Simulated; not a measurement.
# Ag2Br4, PBE: a self-consistent calculation at fixed positions

Program: an electronic-structure code (development build), plane waves with its own PAW datasets. The cell is a known structure type with other elements put in, at an estimated volume. It was generated, and needn't be a real material.

## Input

Lengths are in Å, energies in eV and positions fractional. Keys for the starting density, mixing and convergence are left out.

```yaml
crystal:
  lattice:
    - [0.0, 4.128263, 4.128263]
    - [4.128263, 0.0, 4.128263]
    - [4.128263, 4.128263, 0.0]
  atoms:
    - { symbol: Ag, position: [0.0, 0.0, 0.0] }
    - { symbol: Ag, position: [0.25, 0.25, 0.25] }
    - { symbol: Br, position: [0.625, 0.625, 0.625] }
    - { symbol: Br, position: [0.125, 0.625, 0.625] }
    - { symbol: Br, position: [0.625, 0.625, 0.125] }
    - { symbol: Br, position: [0.625, 0.125, 0.625] }
kpoints:
  mp_grid: { grid: [4, 4, 4], shift: [0.0, 0.0, 0.0] }
magnetization:
  spin_polarized: false
scf:
  occupations: { method: fermi_dirac }
  lower_state_search: "off"
hamiltonian:
  pseudopotentials: { kind: paw }
  xc: pbe
basis:
  ecutwfc: 420
```

## Result

- Free energy: -26309.7408 eV per cell, -4384.9568 eV per atom (its zero depends on the PAW datasets)
- Energy extrapolated to zero smearing: -26309.7089 eV per cell
- Valence electrons: 66
- k-points at the start of the run: 8
- Spin: not polarised

Electrons near each atom are the smooth valence density's integral over a sphere (radii in Å: Ag 1.40, Br 1.40). The spheres may overlap, only waves up to 11 Å⁻¹ are summed, and the values aren't ionic charges.

| Atom | Electrons |
|---|---|
| Ag 1 | 17.70 |
| Ag 2 | 17.70 |
| Br 3 | 6.01 |
| Br 4 | 6.01 |
| Br 5 | 6.01 |
| Br 6 | 6.01 |

Long-wave Fourier components of the smooth valence density, as its integral over the cell times exp(-iG·r), in electrons:

| h k l | d, Å | Re | Im |
|---|---|---|---|
| 0 0 1 | 4.767 | 8.94 | -8.94 |
| 0 1 0 | 4.767 | 8.94 | -8.94 |
| 1 0 0 | 4.767 | 8.94 | -8.94 |
| 1 1 1 | 4.767 | 8.94 | 8.94 |
| 0 1 -1 | 2.919 | 24.6 | 0.00 |
| 1 0 -1 | 2.919 | 24.6 | 0.00 |
| 1 1 2 | 2.919 | 24.6 | 0.00 |
| 1 -1 0 | 2.919 | 24.6 | 0.00 |
| 1 2 1 | 2.919 | 24.6 | 0.00 |
| 2 1 1 | 2.919 | 24.6 | 0.00 |
| 0 1 2 | 2.489 | 13.5 | 13.5 |
| 0 2 1 | 2.489 | 13.5 | 13.5 |
| 1 0 2 | 2.489 | 13.5 | 13.5 |
| 1 2 2 | 2.489 | 13.5 | -13.5 |

This state isn't known to be the ground state.
